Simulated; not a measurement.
# RbSiH4, a composed functional: a self-consistent calculation at fixed positions

Program: an electronic-structure code (development build), plane waves with its own PAW datasets. The cell is disordered. It was generated, and needn't be a real material.

## Input

Lengths are in Å, energies in eV and positions fractional. Keys for the starting density, mixing and convergence are left out.

```yaml
crystal:
  lattice:
    - [4.407449, 0.213177, 0.732072]
    - [0.735022, 3.739591, 1.102029]
    - [0.92578, 0.291931, 4.230945]
  atoms:
    - { symbol: Rb, position: [0.954202, 0.806802, 0.889654] }
    - { symbol: Si, position: [0.451522, 0.380097, 0.448508] }
    - { symbol: H, position: [0.730523, 0.990021, 0.411632] }
    - { symbol: H, position: [0.531743, 0.777765, 0.56039] }
    - { symbol: H, position: [0.655639, 0.461251, 0.684584] }
    - { symbol: H, position: [0.034665, 0.442332, 0.50732] }
kpoints:
  mp_grid: { grid: [5, 5, 5], shift: [0.5, 0.0, 0.0] }
magnetization:
  spin_polarized: false
scf:
  occupations: { method: fermi_dirac, width: 0.0494 }
  lower_state_search: "off"
hamiltonian:
  pseudopotentials: { kind: paw }
  xc: { exchange: r2scan, correlation: pbesol }
basis:
  ecutwfc: 500
```

## Result

- Free energy: -3986.2106 eV per cell, -664.3684 eV per atom (its zero depends on the PAW datasets)
- Energy extrapolated to zero smearing: -3986.2048 eV per cell
- Valence electrons: 17
- k-points at the start of the run: 63
- Spin: not polarised

Electrons near each atom are the smooth valence density's integral over a sphere (radii in Å: Rb 1.40, Si 1.40, H 0.66). The spheres may overlap, only waves up to 11 Å⁻¹ are summed, and the values aren't ionic charges.

| Atom | Electrons |
|---|---|
| Rb 1 | 7.64 |
| Si 2 | 3.38 |
| H 3 | 0.66 |
| H 4 | 0.64 |
| H 5 | 0.64 |
| H 6 | 0.65 |

Long-wave Fourier components of the smooth valence density, as its integral over the cell times exp(-iG·r), in electrons:

| h k l | d, Å | Re | Im |
|---|---|---|---|
| 1 0 0 | 4.100 | 3.00 | 2.49 |
| 0 0 1 | 3.837 | 0.08 | 3.50 |
| 0 1 0 | 3.635 | -0.01 | 4.01 |
| 1 0 1 | 3.355 | 3.70 | 3.45 |
| 0 1 1 | 3.163 | -0.62 | 4.05 |
| 1 1 1 | 3.162 | -1.07 | 3.05 |
| 1 1 0 | 2.958 | 0.33 | 4.40 |
| 1 -1 0 | 2.532 | 2.04 | -1.80 |
| 1 0 -1 | 2.454 | 3.39 | -1.49 |
| 0 1 -1 | 2.311 | 2.72 | 1.88 |
| 1 -1 -1 | 2.138 | -0.37 | -3.37 |
| 2 1 1 | 2.137 | -1.68 | 1.43 |
| 1 1 2 | 2.125 | -4.05 | 0.56 |
| 2 0 1 | 2.091 | 0.56 | 2.93 |

This state isn't known to be the ground state.
